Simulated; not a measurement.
# Ba3MgNb2O9, a composed functional: a self-consistent calculation at fixed positions

Program: an electronic-structure code (development build), plane waves with its own PAW datasets. The cell is disordered. It was generated, and needn't be a real material.

## Input

Lengths are in Å, energies in eV and positions fractional. Keys for the starting density, mixing and convergence are left out.

```yaml
crystal:
  lattice:
    - [5.831136, -0.35726, -0.343228]
    - [-0.722749, 6.387171, -0.77692]
    - [-1.975579, -0.553357, 6.340897]
  atoms:
    - { symbol: Ba, position: [0.820491, 0.843858, 0.369447] }
    - { symbol: Ba, position: [0.678118, 0.148529, 0.987278] }
    - { symbol: Ba, position: [0.609318, 0.440245, 0.591277] }
    - { symbol: Mg, position: [0.043898, 0.373908, 0.457616] }
    - { symbol: Nb, position: [0.133935, 0.939877, 0.968371] }
    - { symbol: Nb, position: [0.250476, 0.665856, 0.27413] }
    - { symbol: O, position: [0.889066, 0.639091, 0.991372] }
    - { symbol: O, position: [0.45691, 0.423348, 0.173242] }
    - { symbol: O, position: [0.979181, 0.258299, 0.72276] }
    - { symbol: O, position: [0.437354, 0.044512, 0.361919] }
    - { symbol: O, position: [0.213423, 0.182283, 0.286065] }
    - { symbol: O, position: [0.146624, 0.316681, 0.085507] }
    - { symbol: O, position: [0.426205, 0.749245, 0.871995] }
    - { symbol: O, position: [0.275958, 0.291794, 0.897125] }
    - { symbol: O, position: [0.255839, 0.939646, 0.678836] }
kpoints:
  mp_grid: { grid: [4, 3, 3], shift: [0.5, 0.5, 0.0] }
magnetization:
  spin_polarized: false
scf:
  occupations: { method: gaussian, width: 0.1059 }
  lower_state_search: "off"
hamiltonian:
  pseudopotentials: { kind: paw }
  xc: { exchange: { rpw86: 0.82, slater: 0.18 }, correlation: lda }
basis:
  ecutwfc: 420
```

## Result

- Free energy: -34366.3445 eV per cell, -2291.0896 eV per atom (its zero depends on the PAW datasets)
- Energy extrapolated to zero smearing: -34366.3040 eV per cell
- Valence electrons: 120
- k-points at the start of the run: 18
- Spin: not polarised

Electrons near each atom are the smooth valence density's integral over a sphere (radii in Å: Ba 1.40, Mg 1.40, Nb 1.40, O 0.95). The spheres may overlap, only waves up to 11 Å⁻¹ are summed, and the values aren't ionic charges.

| Atom | Electrons |
|---|---|
| Ba 1 | 7.49 |
| Ba 2 | 7.52 |
| Ba 3 | 7.53 |
| Mg 4 | 9.20 |
| Nb 5 | 11.10 |
| Nb 6 | 11.27 |
| O 7 | 5.58 |
| O 8 | 5.63 |
| O 9 | 5.58 |
| O 10 | 5.58 |
| O 11 | 5.66 |
| O 12 | 5.67 |
| O 13 | 5.45 |
| O 14 | 5.55 |
| O 15 | 5.54 |

Long-wave Fourier components of the smooth valence density, as its integral over the cell times exp(-iG·r), in electrons:

| h k l | d, Å | Re | Im |
|---|---|---|---|
| 0 1 0 | 6.204 | 0.17 | -8.70 |
| 0 0 1 | 6.074 | 9.58 | -10.8 |
| 1 0 0 | 5.332 | 7.47 | -25.9 |
| 1 0 -1 | 5.089 | 9.15 | -8.12 |
| 0 1 -1 | 4.970 | 3.41 | -3.29 |
| 1 -1 0 | 4.626 | 2.23 | -0.63 |
| 1 -1 -1 | 3.991 | 1.79 | -3.21 |
| 0 1 1 | 3.901 | 7.00 | 8.18 |
| 1 1 -1 | 3.880 | -11.2 | -2.31 |
| 1 1 0 | 3.637 | -3.10 | -9.20 |
| 1 -1 1 | 3.432 | 10.5 | -8.06 |
| 1 0 1 | 3.411 | -7.07 | -3.04 |
| 1 0 -2 | 3.223 | 4.83 | 10.9 |
| 0 2 0 | 3.102 | -7.85 | 10.6 |

This state isn't known to be the ground state.
